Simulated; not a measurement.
# Sn4Li4Pd8, r2SCAN: a self-consistent calculation at fixed positions

Program: an electronic-structure code (development build), plane waves with its own PAW datasets. The cell is a slab in vacuum. It was generated, and needn't be a real material.

## Input

Lengths are in Å, energies in eV and positions fractional. Keys for the starting density, mixing and convergence are left out.

```yaml
crystal:
  lattice:
    - [4.507287, 0.0, 0.0]
    - [-0.007597, -4.499315, 0.0]
    - [0.0, 0.0, 24.218191]
  atoms:
    - { symbol: Sn, position: [0.900996, 0.113656, 0.033894] }
    - { symbol: Sn, position: [0.374361, 0.63667, 0.162972] }
    - { symbol: Sn, position: [0.886201, 0.119678, 0.301102] }
    - { symbol: Sn, position: [0.412022, 0.609716, 0.425977] }
    - { symbol: Li, position: [0.365169, 0.651625, 0.030173] }
    - { symbol: Li, position: [0.873915, 0.12601, 0.167602] }
    - { symbol: Li, position: [0.36649, 0.632938, 0.290734] }
    - { symbol: Li, position: [0.87034, 0.150635, 0.424976] }
    - { symbol: Pd, position: [0.900349, 0.564468, 0.10167] }
    - { symbol: Pd, position: [0.37839, 0.143447, 0.230686] }
    - { symbol: Pd, position: [0.886277, 0.607132, 0.364489] }
    - { symbol: Pd, position: [0.346555, 0.095484, 0.49775] }
    - { symbol: Pd, position: [0.369913, 0.109958, 0.098896] }
    - { symbol: Pd, position: [0.889867, 0.62254, 0.229256] }
    - { symbol: Pd, position: [0.366439, 0.101364, 0.36432] }
    - { symbol: Pd, position: [0.869157, 0.625691, 0.486431] }
kpoints:
  mp_grid: { grid: [4, 4, 1], shift: [0.5, 0.0, 0.0] }
magnetization:
  spin_polarized: false
scf:
  occupations: { method: fermi_dirac, width: 0.0345 }
  lower_state_search: "off"
hamiltonian:
  pseudopotentials: { kind: paw }
  xc: r2scan
basis:
  ecutwfc: 500
```

## Result

- Free energy: -80867.0001 eV per cell, -5054.1875 eV per atom (its zero depends on the PAW datasets)
- Energy extrapolated to zero smearing: -80866.9831 eV per cell
- Valence electrons: 212
- k-points at the start of the run: 8
- Spin: not polarised

Electrons near each atom are the smooth valence density's integral over a sphere (radii in Å: Sn 1.40, Li 1.40, Pd 1.40). The spheres may overlap, only waves up to 11 Å⁻¹ are summed, and the values aren't ionic charges.

| Atom | Electrons |
|---|---|
| Sn 1 | 12.25 |
| Sn 2 | 12.39 |
| Sn 3 | 12.36 |
| Sn 4 | 12.41 |
| Li 5 | 2.56 |
| Li 6 | 2.93 |
| Li 7 | 2.87 |
| Li 8 | 2.95 |
| Pd 9 | 17.37 |
| Pd 10 | 17.30 |
| Pd 11 | 17.39 |
| Pd 12 | 17.06 |
| Pd 13 | 17.36 |
| Pd 14 | 17.31 |
| Pd 15 | 17.37 |
| Pd 16 | 17.20 |

Long-wave Fourier components of the smooth valence density, as its integral over the cell times exp(-iG·r), in electrons:

| h k l | d, Å | Re | Im |
|---|---|---|---|
| 0 0 1 | 24.218 | -20.9 | -127 |
| 0 0 2 | 12.109 | 10.6 | -2.39 |
| 0 0 3 | 8.073 | -21.4 | -40.3 |
| 0 0 4 | 6.054 | 4.28 | -3.87 |
| 0 0 5 | 4.844 | -19.8 | -14.0 |
| 1 0 0 | 4.507 | 5.87 | -5.50 |
| 0 1 0 | 4.499 | -0.63 | -1.78 |
| 1 0 1 | 4.431 | 4.60 | 0.44 |
| 1 0 -1 | 4.431 | 10.6 | 6.36 |
| 0 1 1 | 4.424 | 3.00 | -5.96 |
| 0 1 -1 | 4.424 | 4.91 | -13.1 |
| 1 0 2 | 4.224 | -5.09 | -0.23 |
| 1 0 -2 | 4.224 | 6.05 | -1.85 |
| 0 1 2 | 4.218 | 0.29 | 3.59 |

This state isn't known to be the ground state.
